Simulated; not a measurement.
# CrS2Li, a composed functional: a self-consistent calculation at fixed positions

Program: an electronic-structure code (development build), plane waves with its own PAW datasets. The cell matches entry 4344371 of the Crystallography Open Database, at 1.037 times its volume per atom.

## Input

Lengths are in Å, energies in eV and positions fractional. Keys for the starting density, mixing and convergence are left out.

```yaml
crystal:
  lattice:
    - [3.49856582, 0.0, 0.0]
    - [-1.74928291, 3.02984303, 0.0]
    - [0.0, 0.0, 6.09414532]
  atoms:
    - { symbol: Cr, position: [0.0, 0.0, 0.0], spin: 3.0 }
    - { symbol: S, position: [0.3333, 0.6667, 0.2247] }
    - { symbol: S, position: [0.6667, 0.3333, 0.7753] }
    - { symbol: Li, position: [0.0, 0.0, 0.5] }
kpoints:
  mp_grid: { grid: [6, 6, 3], shift: [0, 0, 0] }
magnetization:
  spin_polarized: true
scf:
  occupations: { method: fermi_dirac }
hamiltonian:
  pseudopotentials: { kind: paw }
  xc: { exchange: pbe, correlation: pbe, exx: { coeff: 0.161 } }
basis:
  ecutwfc: 420
```

## Result

- Free energy: -5391.5602 eV per cell, -1347.8900 eV per atom (its zero depends on the PAW datasets)
- Energy extrapolated to zero smearing: -5391.5602 eV per cell
- Valence electrons: 29
- k-points at the start of the run: 34
- Spin: collinear
- Total spin moment of the cell: about 3.0 μB

Electrons near each atom are the smooth valence density's integral over a sphere (radii in Å: Cr 1.40, S 1.32, Li 1.40). The spheres may overlap, only waves up to 11 Å⁻¹ are summed, and the values aren't ionic charges. The spin moments are the program's own, from other spheres that don't overlap.

| Atom | Electrons | Spin moment, μB |
|---|---|---|
| Cr 1 | 13.30 | 2.83 |
| S 2 | 5.44 | -0.07 |
| S 3 | 5.44 | -0.07 |
| Li 4 | 2.70 | 0.00 |

Long-wave Fourier components of the smooth valence density, as its integral over the cell times exp(-iG·r), in electrons:

| h k l | d, Å | Re | Im |
|---|---|---|---|
| 0 0 1 | 6.094 | 11.5 | 0.00 |
| 0 0 2 | 3.047 | 6.06 | 0.00 |
| 1 -1 0 | 3.030 | 8.51 | 0.00 |
| 0 1 0 | 3.030 | 8.51 | 0.00 |
| 1 0 0 | 3.030 | 8.51 | 0.00 |
| 1 -1 1 | 2.713 | 10.3 | 0.00 |
| 1 -1 -1 | 2.713 | 2.86 | 0.00 |
| 0 1 1 | 2.713 | 10.3 | 0.00 |
| 0 1 -1 | 2.713 | 2.86 | 0.00 |
| 1 0 1 | 2.713 | 2.86 | 0.00 |
| 1 0 -1 | 2.713 | 10.3 | 0.00 |
| 1 -1 2 | 2.148 | 10.3 | 0.00 |
| 1 -1 -2 | 2.148 | 9.06 | 0.00 |
| 0 1 2 | 2.148 | 10.3 | 0.00 |

This state isn't known to be the ground state.
